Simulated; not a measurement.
# H4Cl4, a composed functional: a self-consistent calculation at fixed positions

Program: an electronic-structure code (development build), plane waves with its own PAW datasets. The cell is a known structure type with other elements put in, at an estimated volume, with no exact symmetry. It was generated, and needn't be a real material.

## Input

Lengths are in Å, energies in eV and positions fractional. Keys for the starting density, mixing and convergence are left out.

```yaml
crystal:
  lattice:
    - [-2.74065254, 2.6297012, 5.426854]
    - [2.71460348, -2.80363123, 5.5007955]
    - [2.84985645, 2.83889465, -0.04999477]
  atoms:
    - { symbol: H, position: [0.998007, 0.992438, 0.971207] }
    - { symbol: H, position: [0.989353, 0.505561, 0.50421] }
    - { symbol: H, position: [0.496828, 0.986701, 0.485338] }
    - { symbol: H, position: [0.499587, 0.486509, 0.029142] }
    - { symbol: Cl, position: [0.249183, 0.251891, 0.010068] }
    - { symbol: Cl, position: [0.243669, 0.752441, 0.48705] }
    - { symbol: Cl, position: [0.753359, 0.24794, 0.473363] }
    - { symbol: Cl, position: [0.739455, 0.762515, 0.003338] }
kpoints:
  mp_grid: { grid: [3, 3, 5], shift: [0.0, 0.0, 0.0] }
magnetization:
  spin_polarized: false
scf:
  occupations: { method: fermi_dirac, width: 0.0215 }
  lower_state_search: "off"
hamiltonian:
  pseudopotentials: { kind: paw }
  xc:
    exchange: { pbe: { weight: 1.0, kappa: 0.685, mu: 0.2668 } }
    correlation: pbesol
basis:
  ecutwfc: 420
```

## Result

- Free energy: -4416.9637 eV per cell, -552.1205 eV per atom (its zero depends on the PAW datasets)
- Energy extrapolated to zero smearing: -4416.9620 eV per cell
- Valence electrons: 32
- k-points at the start of the run: 23
- Spin: not polarised

Electrons near each atom are the smooth valence density's integral over a sphere (radii in Å: H 0.66, Cl 1.28). The spheres may overlap, only waves up to 11 Å⁻¹ are summed, and the values aren't ionic charges.

| Atom | Electrons |
|---|---|
| H 1 | 0.30 |
| H 2 | 0.31 |
| H 3 | 0.31 |
| H 4 | 0.31 |
| Cl 5 | 5.92 |
| Cl 6 | 5.92 |
| Cl 7 | 5.92 |
| Cl 8 | 5.92 |

Long-wave Fourier components of the smooth valence density, as its integral over the cell times exp(-iG·r), in electrons:

| h k l | d, Å | Re | Im |
|---|---|---|---|
| 0 1 0 | 6.350 | 0.57 | 0.03 |
| 1 0 0 | 6.236 | 0.00 | 0.02 |
| 1 1 0 | 5.462 | 0.00 | 0.21 |
| 0 0 1 | 4.021 | 0.06 | -1.63 |
| 1 -1 0 | 3.849 | -0.04 | 0.55 |
| 0 1 -1 | 3.415 | 0.70 | -0.22 |
| 1 0 -1 | 3.408 | -0.66 | -0.17 |
| 0 1 1 | 3.381 | -0.36 | -0.03 |
| 1 0 1 | 3.352 | -0.31 | 0.21 |
| 1 2 0 | 3.316 | -0.29 | -0.09 |
| 1 1 -1 | 3.278 | -13.5 | 0.78 |
| 2 1 0 | 3.267 | 0.58 | 0.02 |
| 1 1 1 | 3.200 | -13.1 | -0.42 |
| 0 2 0 | 3.175 | -13.0 | 0.90 |

This state isn't known to be the ground state.
